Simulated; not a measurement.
# Cs4Te4Nb2, r2SCAN: a self-consistent calculation at fixed positions

Program: an electronic-structure code (development build), plane waves with its own PAW datasets. The cell is a slab in vacuum. It was generated, and needn't be a real material.

## Input

Lengths are in Å, energies in eV and positions fractional. Keys for the starting density, mixing and convergence are left out.

```yaml
crystal:
  lattice:
    - [9.53451, 0.0, 0.0]
    - [3.509563, -7.389998, 0.0]
    - [0.0, 0.0, 23.49339477]
  atoms:
    - { symbol: Cs, position: [0.273495, 0.188408, 0.36180382] }
    - { symbol: Cs, position: [0.444455, 0.948951, 0.55858381] }
    - { symbol: Cs, position: [0.612831, 0.530862, 0.42743545] }
    - { symbol: Cs, position: [0.10712, 0.612558, 0.50843305] }
    - { symbol: Te, position: [0.522143, 0.40655, 0.58082773] }
    - { symbol: Te, position: [0.850805, 0.913803, 0.63819618] }
    - { symbol: Te, position: [0.01823, 0.171829, 0.489837] }
    - { symbol: Te, position: [0.69284, 0.965255, 0.43763498] }
    - { symbol: Nb, position: [0.944899, 0.033845, 0.38565994] }
    - { symbol: Nb, position: [0.792722, 0.106404, 0.53360064] }
kpoints:
  mp_grid: { grid: [2, 3, 1], shift: [0.0, 0.0, 0.0] }
magnetization:
  spin_polarized: false
scf:
  occupations: { method: fermi_dirac, width: 0.0103 }
  lower_state_search: "off"
hamiltonian:
  pseudopotentials: { kind: paw }
  xc: r2scan
efield:
  axis: 3
  dipole_correction: true
  amplitude: -0.258
basis:
  ecutwfc: 500
```

## Result

- Free energy: -59851.2987 eV per cell, -5985.1299 eV per atom (its zero depends on the PAW datasets)
- Energy extrapolated to zero smearing: -59851.2982 eV per cell
- Valence electrons: 126
- k-points at the start of the run: 4
- Spin: not polarised

Electrons near each atom are the smooth valence density's integral over a sphere (radii in Å: Cs 1.40, Te 1.40, Nb 1.40). The spheres may overlap, only waves up to 11 Å⁻¹ are summed, and the values aren't ionic charges.

| Atom | Electrons |
|---|---|
| Cs 1 | 6.67 |
| Cs 2 | 6.67 |
| Cs 3 | 6.68 |
| Cs 4 | 6.68 |
| Te 5 | 14.07 |
| Te 6 | 14.04 |
| Te 7 | 14.21 |
| Te 8 | 14.14 |
| Nb 9 | 10.99 |
| Nb 10 | 11.04 |

Long-wave Fourier components of the smooth valence density, as its integral over the cell times exp(-iG·r), in electrons:

| h k l | d, Å | Re | Im |
|---|---|---|---|
| 0 0 1 | 23.493 | -107 | 0.34 |
| 0 0 2 | 11.747 | 62.6 | -0.18 |
| 1 0 0 | 8.613 | 10.0 | 32.2 |
| 1 0 1 | 8.086 | -14.6 | -32.3 |
| 1 0 -1 | 8.086 | -0.59 | -22.3 |
| 0 0 3 | 7.831 | -16.7 | -0.46 |
| 0 1 0 | 7.390 | 38.5 | -18.0 |
| 1 1 0 | 7.390 | 23.3 | 23.1 |
| 0 1 1 | 7.050 | -37.5 | 12.4 |
| 0 1 -1 | 7.050 | -23.8 | 21.5 |
| 1 1 1 | 7.049 | -34.1 | -11.4 |
| 1 1 -1 | 7.049 | -7.44 | -22.7 |
| 1 0 2 | 6.946 | 8.83 | 25.2 |
| 1 0 -2 | 6.946 | -2.57 | 5.17 |

This state isn't known to be the ground state.
